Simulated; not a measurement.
# F6CsRb2In, a composed functional: a self-consistent calculation at fixed positions

Program: an electronic-structure code (development build), plane waves with its own PAW datasets. The cell is a known structure type with other elements put in, at an estimated volume. It was generated, and needn't be a real material.

## Input

Lengths are in Å, energies in eV and positions fractional. Keys for the starting density, mixing and convergence are left out.

```yaml
crystal:
  lattice:
    - [0.0, 4.716572, 4.716572]
    - [4.716572, 0.0, 4.716572]
    - [4.716572, 4.716572, 0.0]
  atoms:
    - { symbol: F, position: [0.765, 0.235, 0.235] }
    - { symbol: F, position: [0.235, 0.765, 0.235] }
    - { symbol: F, position: [0.235, 0.765, 0.765] }
    - { symbol: F, position: [0.765, 0.235, 0.765] }
    - { symbol: F, position: [0.235, 0.235, 0.765] }
    - { symbol: F, position: [0.765, 0.765, 0.235] }
    - { symbol: Cs, position: [0.5, 0.5, 0.5] }
    - { symbol: Rb, position: [0.25, 0.25, 0.25] }
    - { symbol: Rb, position: [0.75, 0.75, 0.75] }
    - { symbol: In, position: [0.0, 0.0, 0.0] }
kpoints:
  mp_grid: { grid: [4, 4, 4], shift: [0.0, 0.0, 0.0] }
magnetization:
  spin_polarized: false
scf:
  occupations: { method: cold, width: 0.0566 }
  lower_state_search: "off"
hamiltonian:
  pseudopotentials: { kind: paw }
  xc: { exchange: { pbe: 0.61, rpw86: 0.39 }, correlation: lyp }
basis:
  ecutwfc: 420
```

## Result

- Free energy: -22744.5133 eV per cell, -2274.4513 eV per atom (its zero depends on the PAW datasets)
- Energy extrapolated to zero smearing: -22744.5133 eV per cell
- Valence electrons: 82
- k-points at the start of the run: 8
- Spin: not polarised

Electrons near each atom are the smooth valence density's integral over a sphere (radii in Å: F 0.96, Cs 1.40, Rb 1.40, In 1.40). The spheres may overlap, only waves up to 11 Å⁻¹ are summed, and the values aren't ionic charges.

| Atom | Electrons |
|---|---|
| F 1 | 6.67 |
| F 2 | 6.67 |
| F 3 | 6.67 |
| F 4 | 6.67 |
| F 5 | 6.67 |
| F 6 | 6.67 |
| Cs 7 | 6.85 |
| Rb 8 | 7.40 |
| Rb 9 | 7.40 |
| In 10 | 11.27 |

Long-wave Fourier components of the smooth valence density, as its integral over the cell times exp(-iG·r), in electrons:

| h k l | d, Å | Re | Im |
|---|---|---|---|
| 0 1 0 | 5.446 | 7.87 | 0.00 |
| 1 0 0 | 5.446 | 7.87 | 0.00 |
| 1 1 1 | 5.446 | 7.87 | 0.00 |
| 0 0 1 | 5.446 | 7.87 | 0.00 |
| 0 1 1 | 4.717 | 16.2 | 0.00 |
| 1 0 1 | 4.717 | 16.2 | 0.00 |
| 1 1 0 | 4.717 | 16.2 | 0.00 |
| 1 -1 0 | 3.335 | 9.94 | 0.00 |
| 1 2 1 | 3.335 | 9.94 | 0.00 |
| 2 1 1 | 3.335 | 9.94 | 0.00 |
| 0 1 -1 | 3.335 | 9.94 | 0.00 |
| 1 0 -1 | 3.335 | 9.94 | 0.00 |
| 1 1 2 | 3.335 | 9.94 | 0.00 |
| 0 2 1 | 2.844 | 3.46 | 0.00 |

This state isn't known to be the ground state.
